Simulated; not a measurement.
# CaI2, PBE: a self-consistent calculation at fixed positions

Program: an electronic-structure code (development build), plane waves with its own PAW datasets. The cell is strained, with displaced atoms. It was generated, and needn't be a real material.

## Input

Lengths are in Å, energies in eV and positions fractional. Keys for the starting density, mixing and convergence are left out.

```yaml
crystal:
  lattice:
    - [2.12831, 3.914743, 0.065731]
    - [-2.228047, 3.972326, 0.10551]
    - [-0.0618, 0.153595, 6.79343]
  atoms:
    - { symbol: Ca, position: [0.975518, 0.994039, 0.040036] }
    - { symbol: I, position: [0.216178, 0.410066, 0.267418] }
    - { symbol: I, position: [0.699656, 0.644564, 0.700203] }
kpoints:
  mp_grid: { grid: [5, 5, 3], shift: [0.5, 0.5, 0.5] }
magnetization:
  spin_polarized: false
scf:
  occupations: { method: fermi_dirac, width: 0.1067 }
  lower_state_search: "off"
hamiltonian:
  pseudopotentials: { kind: paw }
  xc: pbe
basis:
  ecutwfc: 420
```

## Result

- Free energy: -16846.7353 eV per cell, -5615.5784 eV per atom (its zero depends on the PAW datasets)
- Energy extrapolated to zero smearing: -16846.7353 eV per cell
- Valence electrons: 44
- k-points at the start of the run: 38
- Spin: not polarised

Electrons near each atom are the smooth valence density's integral over a sphere (radii in Å: Ca 1.40, I 1.40). The spheres may overlap, only waves up to 11 Å⁻¹ are summed, and the values aren't ionic charges.

| Atom | Electrons |
|---|---|
| Ca 1 | 8.41 |
| I 2 | 15.20 |
| I 3 | 15.09 |

Long-wave Fourier components of the smooth valence density, as its integral over the cell times exp(-iG·r), in electrons:

| h k l | d, Å | Re | Im |
|---|---|---|---|
| 0 0 1 | 6.788 | 1.88 | -2.62 |
| 1 1 0 | 3.940 | -8.94 | -0.15 |
| 0 1 0 | 3.853 | -11.2 | 3.35 |
| 1 0 0 | 3.771 | 5.28 | 0.66 |
| 1 1 1 | 3.474 | 26.1 | 3.55 |
| 0 1 1 | 3.405 | -5.32 | -0.49 |
| 0 0 2 | 3.394 | -14.7 | -7.16 |
| 1 1 -1 | 3.344 | -8.46 | 2.74 |
| 1 0 1 | 3.305 | -13.8 | -8.20 |
| 0 1 -1 | 3.299 | 22.7 | -3.10 |
| 1 0 -1 | 3.288 | 26.9 | 5.88 |
| 1 1 2 | 2.629 | 9.35 | -0.25 |
| 0 1 2 | 2.595 | 21.1 | -1.67 |
| 1 0 2 | 2.530 | 11.4 | 1.85 |

This state isn't known to be the ground state.
